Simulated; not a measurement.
# BaF6Bi, a composed functional: a self-consistent calculation at fixed positions

Program: an electronic-structure code (development build), plane waves with its own PAW datasets. The cell is a known structure type with other elements put in, then strained and with its atoms displaced. It was generated, and needn't be a real material.

## Input

Lengths are in Å, energies in eV and positions fractional. Keys for the starting density, mixing and convergence are left out.

```yaml
crystal:
  lattice:
    - [3.811447, 2.458846, 2.52177]
    - [-3.663703, 2.019388, 2.684989]
    - [-0.306709, -4.350091, 2.489435]
  atoms:
    - { symbol: Ba, position: [0.503231, 0.471257, 0.492518] }
    - { symbol: F, position: [0.274024, 0.903199, 0.252749] }
    - { symbol: F, position: [0.233219, 0.236048, 0.904186] }
    - { symbol: F, position: [0.87711, 0.263141, 0.287131] }
    - { symbol: F, position: [0.728939, 0.091706, 0.734503] }
    - { symbol: F, position: [0.085524, 0.742315, 0.729269] }
    - { symbol: F, position: [0.730778, 0.730448, 0.055556] }
    - { symbol: Bi, position: [0.008786, 0.013616, 0.013601] }
kpoints:
  mp_grid: { grid: [2, 2, 2], shift: [0, 0, 0] }
magnetization:
  spin_polarized: false
scf:
  occupations: { method: fermi_dirac }
hamiltonian:
  pseudopotentials: { kind: paw }
  xc:
    exchange: pbe
    correlation: pbe
    exx: [{ coeff: 0.39, omega: 0.95 }, { coeff: 0.047 }]
basis:
  ecutwfc: 420
```

## Result

The hybrid ran on the mesh above. Its free energy and density were then corrected to a 4×4×4 mesh, by adding the change that a PBE run showed between the two meshes.

- Free energy: -23202.8994 eV per cell, -2900.3624 eV per atom (its zero depends on the PAW datasets)
- Valence electrons: 67
- k-points at the start of the run: 8
- Spin: not polarised

Electrons near each atom are the smooth valence density's integral over a sphere (radii in Å: Ba 1.40, F 0.96, Bi 1.40). The spheres may overlap, only waves up to 11 Å⁻¹ are summed, and the values aren't ionic charges.

| Atom | Electrons |
|---|---|
| Ba 1 | 7.28 |
| F 2 | 6.95 |
| F 3 | 6.98 |
| F 4 | 6.77 |
| F 5 | 6.88 |
| F 6 | 6.78 |
| F 7 | 6.80 |
| Bi 8 | 14.63 |

Long-wave Fourier components of the smooth valence density, as its integral over the cell times exp(-iG·r), in electrons:

| h k l | d, Å | Re | Im |
|---|---|---|---|
| 1 0 0 | 5.045 | 13.3 | 0.84 |
| 0 1 0 | 4.944 | 14.6 | -1.85 |
| 0 0 1 | 4.896 | 13.2 | 0.31 |
| 1 0 -1 | 3.975 | 12.3 | -2.04 |
| 1 -1 0 | 3.716 | 9.99 | -1.40 |
| 0 1 -1 | 3.587 | 12.6 | 1.36 |
| 0 1 1 | 3.380 | 12.2 | 1.78 |
| 1 1 0 | 3.371 | 12.9 | -2.37 |
| 1 0 1 | 3.183 | 11.0 | 0.20 |
| 1 -1 -1 | 3.142 | 16.4 | -1.13 |
| 1 1 -1 | 3.056 | 12.3 | -0.87 |
| 1 -1 1 | 2.807 | 15.3 | 1.92 |
| 1 1 1 | 2.562 | -23.1 | -5.95 |
| 2 0 0 | 2.522 | -7.95 | -2.22 |

This state isn't known to be the ground state.
